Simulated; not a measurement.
# SnPd2Sc, PBE: a self-consistent calculation at fixed positions

Program: an electronic-structure code (development build), plane waves with its own PAW datasets. The cell matches entry 1522424 of the Crystallography Open Database, at 1.016 times its volume per atom.

## Input

Lengths are in Å, energies in eV and positions fractional. Keys for the starting density, mixing and convergence are left out.

```yaml
crystal:
  lattice:
    - [0.0, 3.26887, 3.26887]
    - [3.26887, 0.0, 3.26887]
    - [3.26887, 3.26887, 0.0]
  atoms:
    - { symbol: Sn, position: [0.5, 0.5, 0.5] }
    - { symbol: Pd, position: [0.25, 0.25, 0.25] }
    - { symbol: Pd, position: [0.75, 0.75, 0.75] }
    - { symbol: Sc, position: [0.0, 0.0, 0.0] }
kpoints:
  mp_grid: { grid: [5, 5, 5], shift: [0.0, 0.0, 0.0] }
magnetization:
  spin_polarized: false
scf:
  occupations: { method: fermi_dirac }
  lower_state_search: "off"
hamiltonian:
  pseudopotentials: { kind: paw }
  xc: pbe
basis:
  ecutwfc: 420
```

## Result

- Free energy: -22109.1832 eV per cell, -5527.2958 eV per atom (its zero depends on the PAW datasets)
- Energy extrapolated to zero smearing: -22109.1456 eV per cell
- Valence electrons: 61
- k-points at the start of the run: 10
- Spin: not polarised

Electrons near each atom are the smooth valence density's integral over a sphere (radii in Å: Sn 1.40, Pd 1.40, Sc 1.40). The spheres may overlap, only waves up to 11 Å⁻¹ are summed, and the values aren't ionic charges.

| Atom | Electrons |
|---|---|
| Sn 1 | 12.38 |
| Pd 2 | 17.40 |
| Pd 3 | 17.40 |
| Sc 4 | 9.60 |

Long-wave Fourier components of the smooth valence density, as its integral over the cell times exp(-iG·r), in electrons:

| h k l | d, Å | Re | Im |
|---|---|---|---|
| 0 1 0 | 3.775 | -2.20 | 0.00 |
| 1 0 0 | 3.775 | -2.20 | 0.00 |
| 0 0 1 | 3.775 | -2.20 | 0.00 |
| 1 1 1 | 3.775 | -2.20 | 0.00 |
| 1 1 0 | 3.269 | -9.39 | 0.00 |
| 0 1 1 | 3.269 | -9.39 | 0.00 |
| 1 0 1 | 3.269 | -9.39 | 0.00 |
| 1 -1 0 | 2.311 | 29.1 | 0.00 |
| 0 1 -1 | 2.311 | 29.1 | 0.00 |
| 1 0 -1 | 2.311 | 29.1 | 0.00 |
| 1 2 1 | 2.311 | 29.1 | 0.00 |
| 2 1 1 | 2.311 | 29.1 | 0.00 |
| 1 1 2 | 2.311 | 29.1 | 0.00 |
| 0 2 1 | 1.971 | -1.13 | 0.00 |

This state isn't known to be the ground state.
